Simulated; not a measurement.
# Ru4As4Se4, a composed functional: a self-consistent calculation at fixed positions

Program: an electronic-structure code (development build), plane waves with its own PAW datasets. The cell is a known structure type with other elements put in, at an estimated volume. It was generated, and needn't be a real material.

## Input

Lengths are in Å, energies in eV and positions fractional. Keys for the starting density, mixing and convergence are left out.

```yaml
crystal:
  lattice:
    - [6.1328, 0.0, 0.0]
    - [0.0, 6.1328, 0.0]
    - [0.0, 0.0, 6.1328]
  atoms:
    - { symbol: Ru, position: [0.9997, 0.9997, 0.9997] }
    - { symbol: Ru, position: [0.5003, 0.0003, 0.4997] }
    - { symbol: Ru, position: [0.4997, 0.5003, 0.0003] }
    - { symbol: Ru, position: [0.0003, 0.4997, 0.5003] }
    - { symbol: As, position: [0.6129, 0.6129, 0.6129] }
    - { symbol: As, position: [0.8871, 0.3871, 0.1129] }
    - { symbol: As, position: [0.1129, 0.8871, 0.3871] }
    - { symbol: As, position: [0.3871, 0.1129, 0.8871] }
    - { symbol: Se, position: [0.3919, 0.3919, 0.3919] }
    - { symbol: Se, position: [0.1081, 0.6081, 0.8919] }
    - { symbol: Se, position: [0.8919, 0.1081, 0.6081] }
    - { symbol: Se, position: [0.6081, 0.8919, 0.1081] }
kpoints:
  mp_grid: { grid: [3, 3, 3], shift: [0.0, 0.0, 0.0] }
magnetization:
  spin_polarized: false
scf:
  occupations: { method: fermi_dirac, width: 0.0137 }
  lower_state_search: "off"
hamiltonian:
  pseudopotentials: { kind: paw }
  xc: { exchange: { b88: 0.66, rpw86: 0.34 }, correlation: lda }
basis:
  ecutwfc: 420
```

## Result

- Free energy: -65562.2013 eV per cell, -5463.5168 eV per atom (its zero depends on the PAW datasets)
- Energy extrapolated to zero smearing: -65562.1907 eV per cell
- Valence electrons: 188
- k-points at the start of the run: 4
- Spin: not polarised

Electrons near each atom are the smooth valence density's integral over a sphere (radii in Å: Ru 1.40, As 1.40, Se 1.40). The spheres may overlap, only waves up to 11 Å⁻¹ are summed, and the values aren't ionic charges.

| Atom | Electrons |
|---|---|
| Ru 1 | 15.17 |
| Ru 2 | 15.17 |
| Ru 3 | 15.17 |
| Ru 4 | 15.17 |
| As 5 | 14.19 |
| As 6 | 14.19 |
| As 7 | 14.19 |
| As 8 | 14.19 |
| Se 9 | 15.22 |
| Se 10 | 15.22 |
| Se 11 | 15.22 |
| Se 12 | 15.22 |

Long-wave Fourier components of the smooth valence density, as the integral over the cell of the density times exp(-iG·r), in electrons:

| h k l | d, Å | Re | Im |
|---|---|---|---|
| 0 1 1 | 4.337 | 0.00 | 1.58 |
| 0 1 -1 | 4.337 | 0.00 | 1.58 |
| 1 0 1 | 4.337 | 0.00 | 1.58 |
| 1 0 -1 | 4.337 | 0.00 | -1.58 |
| 1 1 0 | 4.337 | 0.00 | 1.58 |
| 1 -1 0 | 4.337 | 0.00 | 1.58 |
| 1 1 1 | 3.541 | 2.47 | -0.37 |
| 1 1 -1 | 3.541 | 2.47 | 0.37 |
| 1 -1 1 | 3.541 | 2.47 | 0.37 |
| 1 -1 -1 | 3.541 | 2.47 | -0.37 |
| 0 0 2 | 3.066 | 55.0 | 0.00 |
| 0 2 0 | 3.066 | 55.0 | 0.00 |
| 2 0 0 | 3.066 | 55.0 | 0.00 |
| 0 1 2 | 2.743 | 0.00 | -2.75 |

This state isn't known to be the ground state.
